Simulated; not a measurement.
# S6BrNbBa2, r2SCAN: a self-consistent calculation at fixed positions

Program: an electronic-structure code (development build), plane waves with its own PAW datasets. The cell is a slab in vacuum. It was generated, and needn't be a real material.

## Input

Lengths are in Å, energies in eV and positions fractional. Keys for the starting density, mixing and convergence are left out.

```yaml
crystal:
  lattice:
    - [7.123546, 0.0, 0.0]
    - [0.04355, 7.13, 0.0]
    - [0.0, 0.0, 14.41769]
  atoms:
    - { symbol: S, position: [0.103514, 0.129215, 0.068058] }
    - { symbol: S, position: [0.434034, 0.365264, 0.274609] }
    - { symbol: S, position: [0.657992, 0.6035, 0.112412] }
    - { symbol: S, position: [0.847477, 0.87508, 0.260844] }
    - { symbol: Br, position: [0.128242, 0.124227, 0.260119] }
    - { symbol: S, position: [0.8857, 0.422247, 0.263792] }
    - { symbol: S, position: [0.39283, 0.824713, 0.23246] }
    - { symbol: Nb, position: [0.616404, 0.602503, 0.266803], spin: 1.0 }
    - { symbol: Ba, position: [0.137614, 0.627205, 0.076096] }
    - { symbol: Ba, position: [0.608138, 0.129326, 0.08061] }
kpoints:
  mp_grid: { grid: [3, 3, 1], shift: [0.5, 0.5, 0.0] }
magnetization:
  spin_polarized: true
scf:
  occupations: { method: fermi_dirac }
hamiltonian:
  pseudopotentials: { kind: paw }
  xc: r2scan
basis:
  ecutwfc: 500
```

## Result

- Free energy: -24725.5345 eV per cell, -2472.5534 eV per atom (its zero depends on the PAW datasets)
- Energy extrapolated to zero smearing: -24725.4525 eV per cell
- Valence electrons: 76
- k-points at the start of the run: 5
- Spin: collinear
- Total spin moment of the cell: about 1.9 μB

Electrons near each atom are the smooth valence density's integral over a sphere (radii in Å: S 1.32, Br 1.40, Nb 1.40, Ba 1.40). The spheres may overlap, only waves up to 11 Å⁻¹ are summed, and the values aren't ionic charges. The spin moments are the program's own, from other spheres that don't overlap.

| Atom | Electrons | Spin moment, μB |
|---|---|---|
| S 1 | 5.08 | 0.48 |
| S 2 | 5.44 | 0.04 |
| S 3 | 5.43 | 0.01 |
| S 4 | 5.11 | 0.29 |
| Br 5 | 5.88 | 0.37 |
| S 6 | 5.27 | 0.10 |
| S 7 | 5.35 | 0.05 |
| Nb 8 | 11.80 | 0.02 |
| Ba 9 | 7.26 | 0.00 |
| Ba 10 | 7.25 | 0.00 |

Long-wave Fourier components of the smooth valence density, as its integral over the cell times exp(-iG·r), in electrons:

| h k l | d, Å | Re | Im |
|---|---|---|---|
| 0 0 1 | 14.418 | 23.1 | -57.7 |
| 0 0 2 | 7.209 | -24.6 | -17.4 |
| 0 1 0 | 7.130 | -7.36 | 3.81 |
| 1 0 0 | 7.123 | -5.72 | 5.77 |
| 0 1 1 | 6.391 | 6.33 | 7.23 |
| 0 1 -1 | 6.391 | -3.31 | -8.02 |
| 1 0 1 | 6.386 | 7.76 | 5.08 |
| 1 0 -1 | 6.386 | -5.44 | -8.20 |
| 0 1 2 | 5.069 | 8.42 | -7.40 |
| 0 1 -2 | 5.069 | 5.89 | -4.25 |
| 1 0 2 | 5.067 | 6.38 | -6.85 |
| 1 0 -2 | 5.067 | 7.93 | -6.98 |
| 1 1 0 | 5.055 | 2.07 | -11.4 |
| 1 -1 0 | 5.024 | 11.2 | -2.51 |

This state isn't known to be the ground state.
